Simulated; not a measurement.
# Cd2Mg6, PBE with spin-orbit coupling: a self-consistent calculation at fixed positions

Program: an electronic-structure code (development build), plane waves with its own PAW datasets. The cell matches entry 4123952 of the Crystallography Open Database, at 0.982 times its volume per atom.

## Input

Lengths are in Å, energies in eV and positions fractional. Keys for the starting density, mixing and convergence are left out.

```yaml
crystal:
  lattice:
    - [6.27377595, 0.0, 0.0]
    - [-3.13688798, 5.43325097, 0.0]
    - [0.0, 0.0, 5.04247413]
  atoms:
    - { symbol: Cd, position: [0.3333, 0.6667, 0.25] }
    - { symbol: Cd, position: [0.6666, 0.3333, 0.75] }
    - { symbol: Mg, position: [0.833, 0.666, 0.25] }
    - { symbol: Mg, position: [0.167, 0.833, 0.75] }
    - { symbol: Mg, position: [0.334, 0.167, 0.25] }
    - { symbol: Mg, position: [0.167, 0.334, 0.75] }
    - { symbol: Mg, position: [0.833, 0.167, 0.25] }
    - { symbol: Mg, position: [0.666, 0.833, 0.75] }
kpoints:
  mp_grid: { grid: [4, 4, 4], shift: [0.0, 0.0, 0.5] }
magnetization:
  noncollinear: true
  spin_orbit: true
scf:
  occupations: { method: fermi_dirac }
hamiltonian:
  pseudopotentials: { kind: paw_fr }
  xc: pbe
basis:
  ecutwfc: 420
```

## Result

- Free energy: -28058.1762 eV per cell, -3507.2720 eV per atom (its zero depends on the PAW datasets)
- Energy extrapolated to zero smearing: -28058.1559 eV per cell
- Valence electrons: 100
- k-points at the start of the run: 14
- Spin: spinor wavefunctions, with every site's spin moment under 0.01 μB

Electrons near each atom are the smooth valence density's integral over a sphere (radii in Å: Cd 1.40, Mg 1.40). The spheres may overlap, only waves up to 11 Å⁻¹ are summed, and the values aren't ionic charges.

| Atom | Electrons |
|---|---|
| Cd 1 | 18.82 |
| Cd 2 | 18.82 |
| Mg 3 | 8.92 |
| Mg 4 | 8.92 |
| Mg 5 | 8.92 |
| Mg 6 | 8.92 |
| Mg 7 | 8.92 |
| Mg 8 | 8.92 |

Long-wave Fourier components of the smooth valence density, as its integral over the cell times exp(-iG·r), in electrons:

| h k l | d, Å | Re | Im |
|---|---|---|---|
| 0 1 0 | 5.433 | -8.87 | 0.00 |
| 1 0 0 | 5.433 | -8.88 | -0.01 |
| 1 -1 0 | 5.433 | -8.88 | -0.01 |
| 0 1 1 | 3.696 | 12.9 | 0.00 |
| 0 1 -1 | 3.696 | -12.9 | 0.00 |
| 1 0 1 | 3.696 | -12.9 | -0.01 |
| 1 0 -1 | 3.696 | 12.9 | 0.01 |
| 1 -1 1 | 3.696 | 12.9 | 0.01 |
| 1 -1 -1 | 3.696 | -12.9 | -0.01 |
| 1 1 0 | 3.137 | 13.3 | 0.01 |
| 1 -2 0 | 3.137 | 13.3 | 0.01 |
| 2 -1 0 | 3.137 | 13.3 | 0.02 |
| 0 2 0 | 2.717 | -32.7 | 0.00 |
| 2 0 0 | 2.717 | -32.7 | -0.01 |

This state isn't known to be the ground state.
